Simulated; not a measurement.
# Cl6Ni2, a composed functional: a self-consistent calculation at fixed positions

Program: an electronic-structure code (development build), plane waves with its own PAW datasets. The cell is a known structure type with other elements put in, then strained and with its atoms displaced. It was generated, and needn't be a real material.

## Input

Lengths are in Å, energies in eV and positions fractional. Keys for the starting density, mixing and convergence are left out.

```yaml
crystal:
  lattice:
    - [2.779371, -1.997697, -5.083092]
    - [0.023071, 3.514425, -5.102384]
    - [3.968509, 2.078113, 5.107256]
  atoms:
    - { symbol: Cl, position: [0.921629, 0.588355, 0.756611] }
    - { symbol: Cl, position: [0.227419, 0.929359, 0.736118] }
    - { symbol: Cl, position: [0.593489, 0.252225, 0.760688] }
    - { symbol: Cl, position: [0.08468, 0.426747, 0.257371] }
    - { symbol: Cl, position: [0.780004, 0.048581, 0.274448] }
    - { symbol: Cl, position: [0.423885, 0.744792, 0.232222] }
    - { symbol: Ni, position: [0.002798, 0.002186, 0.017514] }
    - { symbol: Ni, position: [0.504158, 0.519365, 0.507091] }
kpoints:
  mp_grid: { grid: [4, 4, 3], shift: [0.5, 0.5, 0.0] }
magnetization:
  spin_polarized: false
scf:
  occupations: { method: fermi_dirac, width: 0.0143 }
  lower_state_search: "off"
hamiltonian:
  pseudopotentials: { kind: paw }
  xc: { exchange: r2scan, correlation: pbe }
total_charge: 2
basis:
  ecutwfc: 500
```

## Result

- Free energy: -18196.5685 eV per cell, -2274.5711 eV per atom (its zero depends on the PAW datasets)
- Energy extrapolated to zero smearing: -18196.5632 eV per cell
- Valence electrons: 76
- k-points at the start of the run: 24
- Spin: not polarised

Electrons near each atom are the smooth valence density's integral over a sphere (radii in Å: Cl 1.28, Ni 1.38). The spheres may overlap, only waves up to 11 Å⁻¹ are summed, and the values aren't ionic charges.

| Atom | Electrons |
|---|---|
| Cl 1 | 5.91 |
| Cl 2 | 5.88 |
| Cl 3 | 5.90 |
| Cl 4 | 5.90 |
| Cl 5 | 5.86 |
| Cl 6 | 5.92 |
| Ni 7 | 16.78 |
| Ni 8 | 16.71 |

Long-wave Fourier components of the smooth valence density, as its integral over the cell times exp(-iG·r), in electrons:

| h k l | d, Å | Re | Im |
|---|---|---|---|
| 0 0 1 | 5.799 | -0.44 | -0.97 |
| 0 1 0 | 5.154 | 0.45 | 2.85 |
| 1 1 -1 | 5.096 | -0.16 | 1.46 |
| 1 0 0 | 5.055 | 1.88 | 0.40 |
| 1 0 -1 | 4.561 | 29.8 | 1.41 |
| 1 1 0 | 4.555 | 30.9 | -2.05 |
| 0 1 -1 | 4.529 | 27.9 | 0.66 |
| 0 1 1 | 3.410 | 27.9 | -3.63 |
| 1 1 -2 | 3.366 | 30.1 | 1.99 |
| 1 0 1 | 3.339 | 26.6 | -2.79 |
| 1 2 -1 | 3.098 | 15.2 | -2.41 |
| 1 -1 0 | 3.081 | 18.4 | 1.48 |
| 2 1 -1 | 3.064 | 15.9 | -0.54 |
| 1 0 -2 | 2.930 | 0.66 | 0.87 |

This state isn't known to be the ground state.
